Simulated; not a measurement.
# Pu2Sb2, PBE: a self-consistent calculation at fixed positions

Program: an electronic-structure code (development build), plane waves with its own PAW datasets. The cell matches entry 1537951 of the Crystallography Open Database, at 1.038 times its volume per atom.

## Input

Lengths are in Å, energies in eV and positions fractional. Keys for the starting density, mixing and convergence are left out.

```yaml
crystal:
  lattice:
    - [3.151698, 6.303396, 3.151698]
    - [3.151698, 0.0, 3.151698]
    - [-3.151698, 0.0, 3.151698]
  atoms:
    - { symbol: Pu, position: [0.0, 0.0, 0.0], spin: 5.0 }
    - { symbol: Pu, position: [0.5, 0.0, 0.5], spin: 5.0 }
    - { symbol: Sb, position: [0.0, 0.5, 0.5] }
    - { symbol: Sb, position: [0.5, 0.5, 0.0] }
kpoints:
  mp_grid: { grid: [3, 5, 4], shift: [0.5, 0.5, 0.0] }
magnetization:
  spin_polarized: true
scf:
  occupations: { method: fermi_dirac }
hamiltonian:
  pseudopotentials: { kind: paw }
  xc: pbe
basis:
  ecutwfc: 420
```

## Result

- Free energy: -43115.3848 eV per cell, -10778.8462 eV per atom (its zero depends on the PAW datasets)
- Energy extrapolated to zero smearing: -43115.1254 eV per cell
- Valence electrons: 62
- k-points at the start of the run: 24
- Spin: collinear
- Total spin moment of the cell: about 10.1 μB

Electrons near each atom are the smooth valence density's integral over a sphere (radii in Å: Pu 1.40, Sb 1.40). The spheres may overlap, only waves up to 11 Å⁻¹ are summed, and the values aren't ionic charges. The spin moments are the program's own, from other spheres that don't overlap.

| Atom | Electrons | Spin moment, μB |
|---|---|---|
| Pu 1 | 13.21 | 4.94 |
| Pu 2 | 13.21 | 4.94 |
| Sb 3 | 13.29 | -0.18 |
| Sb 4 | 13.29 | -0.18 |

Long-wave Fourier components of the smooth valence density, as the integral over the cell of the density times exp(-iG·r), in electrons:

| h k l | d, Å | Re | Im |
|---|---|---|---|
| 0 1 0 | 3.639 | -2.20 | 0.00 |
| 1 0 1 | 3.639 | -2.20 | 0.00 |
| 1 0 -1 | 3.639 | -2.20 | 0.00 |
| 2 1 0 | 3.639 | -2.20 | 0.00 |
| 1 1 1 | 3.152 | 34.3 | 0.00 |
| 1 1 -1 | 3.152 | 34.3 | 0.00 |
| 2 0 0 | 3.152 | 34.3 | 0.00 |
| 1 -1 1 | 2.229 | 22.4 | 0.00 |
| 0 0 2 | 2.229 | 22.4 | 0.00 |
| 1 -1 -1 | 2.229 | 22.4 | 0.00 |
| 2 2 0 | 2.229 | 22.4 | 0.00 |
| 3 1 1 | 2.229 | 22.4 | 0.00 |
| 3 1 -1 | 2.229 | 22.4 | 0.00 |
| 0 1 -2 | 1.901 | -4.58 | 0.00 |

This state isn't known to be the ground state. An open f shell has many self-consistent states, and a run often ends in a higher one.
